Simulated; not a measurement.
# AgBi, PBEsol: a self-consistent calculation at fixed positions

Program: an electronic-structure code (development build), plane waves with its own PAW datasets. The cell is a known structure type with other elements put in, at an estimated volume. It was generated, and needn't be a real material.

## Input

Lengths are in Å, energies in eV and positions fractional. Keys for the starting density, mixing and convergence are left out.

```yaml
crystal:
  lattice:
    - [0.0, 3.073445, 3.073445]
    - [3.073445, 0.0, 3.073445]
    - [3.073445, 3.073445, 0.0]
  atoms:
    - { symbol: Ag, position: [0.0, 0.0, 0.0] }
    - { symbol: Bi, position: [0.5, 0.5, 0.5] }
kpoints:
  mp_grid: { grid: [5, 5, 5], shift: [0.0, 0.0, 0.0] }
magnetization:
  spin_polarized: false
scf:
  occupations: { method: fermi_dirac }
  lower_state_search: "off"
hamiltonian:
  pseudopotentials: { kind: paw }
  xc: pbesol
basis:
  ecutwfc: 420
```

## Result

- Free energy: -19763.6637 eV per cell, -9881.8319 eV per atom (its zero depends on the PAW datasets)
- Energy extrapolated to zero smearing: -19763.6467 eV per cell
- Valence electrons: 34
- k-points at the start of the run: 10
- Spin: not polarised

Electrons near each atom are the smooth valence density's integral over a sphere (radii in Å: Ag 1.40, Bi 1.40). The spheres may overlap, only waves up to 11 Å⁻¹ are summed, and the values aren't ionic charges.

| Atom | Electrons |
|---|---|
| Ag 1 | 17.96 |
| Bi 2 | 12.70 |

Long-wave Fourier components of the smooth valence density, as its integral over the cell times exp(-iG·r), in electrons:

| h k l | d, Å | Re | Im |
|---|---|---|---|
| 0 0 1 | 3.549 | 4.82 | 0.00 |
| 0 1 0 | 3.549 | 4.82 | 0.00 |
| 1 0 0 | 3.549 | 4.82 | 0.00 |
| 1 1 1 | 3.549 | 4.82 | 0.00 |
| 0 1 1 | 3.073 | 20.8 | 0.00 |
| 1 0 1 | 3.073 | 20.8 | 0.00 |
| 1 1 0 | 3.073 | 20.8 | 0.00 |
| 0 1 -1 | 2.173 | 14.4 | 0.00 |
| 1 0 -1 | 2.173 | 14.4 | 0.00 |
| 1 1 2 | 2.173 | 14.4 | 0.00 |
| 1 2 1 | 2.173 | 14.4 | 0.00 |
| 1 -1 0 | 2.173 | 14.4 | 0.00 |
| 2 1 1 | 2.173 | 14.4 | 0.00 |
| 0 1 2 | 1.853 | 3.71 | 0.00 |

This state isn't known to be the ground state.
